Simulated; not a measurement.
# Cd2FeCl4, PBE with spin-orbit coupling: a self-consistent calculation at fixed positions

Program: an electronic-structure code (development build), plane waves with its own PAW datasets. The cell is a known structure type with other elements put in, at an estimated volume. It was generated, and needn't be a real material.

## Input

Lengths are in Å, energies in eV and positions fractional. Keys for the starting density, mixing and convergence are left out.

```yaml
crystal:
  lattice:
    - [0.0, 4.723242, 0.0]
    - [4.723242, 0.0, 0.0]
    - [2.361621, 2.361621, -7.578738]
  atoms:
    - { symbol: Cd, position: [0.357, 0.357, 0.286] }
    - { symbol: Cd, position: [0.643, 0.643, 0.714] }
    - { symbol: Fe, position: [0.0, 0.0, 0.0], spin: 4, spin_axis: [0.28515, 0.28515, -0.91508] }
    - { symbol: Cl, position: [0.149, 0.149, 0.702] }
    - { symbol: Cl, position: [0.851, 0.851, 0.298] }
    - { symbol: Cl, position: [0.5, 0.0, 0.0] }
    - { symbol: Cl, position: [0.0, 0.5, 0.0] }
kpoints:
  mp_grid: { grid: [4, 4, 3], shift: [0.0, 0.0, 0.0] }
magnetization:
  noncollinear: true
  spin_orbit: true
scf:
  occupations: { method: fermi_dirac }
hamiltonian:
  pseudopotentials: { kind: paw_fr }
  xc: pbe
total_charge: 2
basis:
  ecutwfc: 420
```

## Result

- Free energy: -25328.8862 eV per cell, -3618.4123 eV per atom (its zero depends on the PAW datasets)
- Energy extrapolated to zero smearing: -25328.8098 eV per cell
- Valence electrons: 82
- k-points at the start of the run: 17
- Spin: spinor wavefunctions
- Total spin moment of the cell: about (0.1, 0.1, -4.0) μB

Electrons near each atom are the smooth valence density's integral over a sphere (radii in Å: Cd 1.40, Fe 1.40, Cl 1.28). The spheres may overlap, only waves up to 11 Å⁻¹ are summed, and the values aren't ionic charges. The spin moments are the program's own, under a smooth weight round each atom that overlaps its neighbours', so an atom can show some of a neighbour's spin and they needn't add up to the total.

| Atom | Electrons | Spin moment (x, y, z), μB |
|---|---|---|
| Cd 1 | 18.15 | 0.00, 0.00, 0.01 |
| Cd 2 | 18.15 | 0.00, 0.00, 0.01 |
| Fe 3 | 15.45 | 0.11, 0.11, -3.34 |
| Cl 4 | 6.10 | 0.00, 0.00, -0.12 |
| Cl 5 | 6.10 | 0.00, 0.00, -0.12 |
| Cl 6 | 6.18 | 0.01, 0.01, -0.14 |
| Cl 7 | 6.18 | 0.01, 0.01, -0.14 |

Long-wave Fourier components of the smooth valence density, as its integral over the cell times exp(-iG·r), in electrons:

| h k l | d, Å | Re | Im |
|---|---|---|---|
| 0 0 1 | 7.579 | 15.4 | 0.00 |
| 0 1 0 | 4.509 | -0.83 | 0.00 |
| 0 1 1 | 4.509 | -0.83 | 0.00 |
| 1 0 0 | 4.509 | -0.83 | 0.00 |
| 1 0 1 | 4.509 | -0.83 | 0.00 |
| 0 0 2 | 3.789 | -13.3 | 0.00 |
| 0 1 2 | 3.450 | 30.3 | 0.00 |
| 0 1 -1 | 3.450 | 30.3 | 0.00 |
| 1 0 2 | 3.450 | 30.3 | 0.00 |
| 1 0 -1 | 3.450 | 30.3 | 0.00 |
| 1 1 1 | 3.340 | 40.3 | 0.00 |
| 1 -1 0 | 3.340 | 40.3 | 0.00 |
| 1 1 0 | 3.056 | -3.93 | 0.00 |
| 1 1 2 | 3.056 | -3.93 | 0.00 |

This state isn't known to be the ground state.
